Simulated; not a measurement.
# NF3Co, PBE with spin-orbit coupling: a self-consistent calculation at fixed positions

Program: an electronic-structure code (development build), plane waves with its own PAW datasets. The cell is a known structure type with other elements put in, at an estimated volume. It was generated, and needn't be a real material.

## Input

Lengths are in Å, energies in eV and positions fractional. Keys for the starting density, mixing and convergence are left out.

```yaml
crystal:
  lattice:
    - [3.50350007, 0.0, 0.0]
    - [0.0, 3.50350007, 0.0]
    - [0.0, 0.0, 3.50350007]
  atoms:
    - { symbol: "N", position: [0.0, 0.0, 0.0] }
    - { symbol: F, position: [0.0, 0.5, 0.5] }
    - { symbol: F, position: [0.5, 0.0, 0.5] }
    - { symbol: F, position: [0.5, 0.5, 0.0] }
    - { symbol: Co, position: [0.5, 0.5, 0.5], spin: 3, spin_axis: [1.0, 0.0, 0.0] }
kpoints:
  mp_grid: { grid: [5, 5, 5], shift: [0.5, 0.5, 0.5] }
magnetization:
  noncollinear: true
  spin_orbit: true
scf:
  occupations: { method: fermi_dirac }
hamiltonian:
  pseudopotentials: { kind: paw_fr }
  xc: pbe
basis:
  ecutwfc: 420
```

## Result

- Free energy: -7926.4780 eV per cell, -1585.2956 eV per atom (its zero depends on the PAW datasets)
- Energy extrapolated to zero smearing: -7926.4362 eV per cell
- Valence electrons: 43
- k-points at the start of the run: 18
- Spin: spinor wavefunctions
- Total spin moment of the cell: about (-1.2, 0.0, 0.0) μB

Electrons near each atom are the smooth valence density's integral over a sphere (radii in Å: N 1.02, F 0.96, Co 1.39). The spheres may overlap, only waves up to 11 Å⁻¹ are summed, and the values aren't ionic charges. The spin moments are the program's own, under a smooth weight round each atom that overlaps its neighbours', so an atom can show some of a neighbour's spin and they needn't add up to the total.

| Atom | Electrons | Spin moment (x, y, z), μB |
|---|---|---|
| N 1 | 4.15 | -2.29, 0.00, 0.00 |
| F 2 | 6.85 | 0.16, 0.00, 0.00 |
| F 3 | 6.85 | 0.16, 0.00, 0.00 |
| F 4 | 6.85 | 0.16, 0.00, 0.00 |
| Co 5 | 19.52 | 1.38, 0.00, 0.00 |

Long-wave Fourier components of the smooth valence density, as its integral over the cell times exp(-iG·r), in electrons:

| h k l | d, Å | Re | Im |
|---|---|---|---|
| 0 0 1 | 3.503 | -15.4 | 0.00 |
| 0 1 0 | 3.503 | -15.4 | 0.00 |
| 1 0 0 | 3.503 | -15.4 | 0.00 |
| 0 1 1 | 2.477 | 8.94 | 0.00 |
| 0 1 -1 | 2.477 | 8.94 | 0.00 |
| 1 0 1 | 2.477 | 8.94 | 0.00 |
| 1 0 -1 | 2.477 | 8.94 | 0.00 |
| 1 1 0 | 2.477 | 8.94 | 0.00 |
| 1 -1 0 | 2.477 | 8.94 | 0.00 |
| 1 1 1 | 2.023 | 4.42 | 0.00 |
| 1 1 -1 | 2.023 | 4.42 | 0.00 |
| 1 -1 1 | 2.023 | 4.42 | 0.00 |
| 1 -1 -1 | 2.023 | 4.42 | 0.00 |
| 0 0 2 | 1.752 | 20.2 | 0.00 |

This state isn't known to be the ground state.
